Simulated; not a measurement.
# MnCoF5, r2SCAN: a self-consistent calculation at fixed positions

Program: an electronic-structure code (development build), plane waves with its own PAW datasets. The cell is a known structure type with other elements put in, at an estimated volume. It was generated, and needn't be a real material.

## Input

Lengths are in Å, energies in eV and positions fractional. Keys for the starting density, mixing and convergence are left out.

```yaml
crystal:
  lattice:
    - [0.0, 0.0, 3.44951108]
    - [3.53811046, -2.9807166, 1.72475554]
    - [3.53811046, 2.9807166, -1.72475554]
  atoms:
    - { symbol: Mn, position: [0.0, 0.0, 0.0] }
    - { symbol: Co, position: [0.0, 0.5, 0.5] }
    - { symbol: F, position: [0.0, 0.74, 0.74] }
    - { symbol: F, position: [0.0, 0.26, 0.26] }
    - { symbol: F, position: [0.5, 0.5, 0.5] }
    - { symbol: F, position: [0.71, 0.79, 0.21] }
    - { symbol: F, position: [0.29, 0.21, 0.79] }
kpoints:
  mp_grid: { grid: [6, 4, 4], shift: [0.5, 0.5, 0.5] }
magnetization:
  spin_polarized: true
scf:
  occupations: { method: fermi_dirac }
hamiltonian:
  pseudopotentials: { kind: paw }
  xc: r2scan
basis:
  ecutwfc: 500
```

## Result

- Free energy: -13085.4657 eV per cell, -1869.3522 eV per atom (its zero depends on the PAW datasets)
- Energy extrapolated to zero smearing: -13085.4570 eV per cell
- Valence electrons: 67
- k-points at the start of the run: 30
- Spin: collinear
- Total spin moment of the cell: about 5.0 μB

Electrons near each atom are the smooth valence density's integral over a sphere (radii in Å: Mn 1.40, Co 1.39, F 0.96). The spheres may overlap, only waves up to 11 Å⁻¹ are summed, and the values aren't ionic charges. The spin moments are the program's own, from other spheres that don't overlap.

| Atom | Electrons | Spin moment, μB |
|---|---|---|
| Mn 1 | 14.68 | 3.81 |
| Co 2 | 20.33 | 0.18 |
| F 3 | 6.91 | 0.04 |
| F 4 | 6.91 | 0.04 |
| F 5 | 6.92 | 0.00 |
| F 6 | 6.85 | 0.04 |
| F 7 | 6.85 | 0.04 |

Long-wave Fourier components of the smooth valence density, as its integral over the cell times exp(-iG·r), in electrons:

| h k l | d, Å | Re | Im |
|---|---|---|---|
| 0 0 1 | 4.559 | -6.10 | 0.00 |
| 0 1 0 | 4.559 | -6.10 | 0.00 |
| 0 1 1 | 3.538 | 30.3 | 0.00 |
| 1 0 -1 | 3.101 | -8.38 | 0.00 |
| 1 1 0 | 3.101 | -8.38 | 0.00 |
| 1 0 0 | 2.986 | 25.4 | 0.00 |
| 1 1 -1 | 2.986 | 25.4 | 0.00 |
| 0 1 -1 | 2.981 | 29.4 | 0.00 |
| 1 -1 -1 | 2.282 | 3.29 | 0.00 |
| 1 0 -2 | 2.282 | 3.29 | 0.00 |
| 1 1 1 | 2.282 | 3.29 | 0.00 |
| 1 2 0 | 2.282 | 3.29 | 0.00 |
| 0 0 2 | 2.280 | 6.67 | 0.00 |
| 0 2 0 | 2.280 | 6.67 | 0.00 |

This state isn't known to be the ground state.
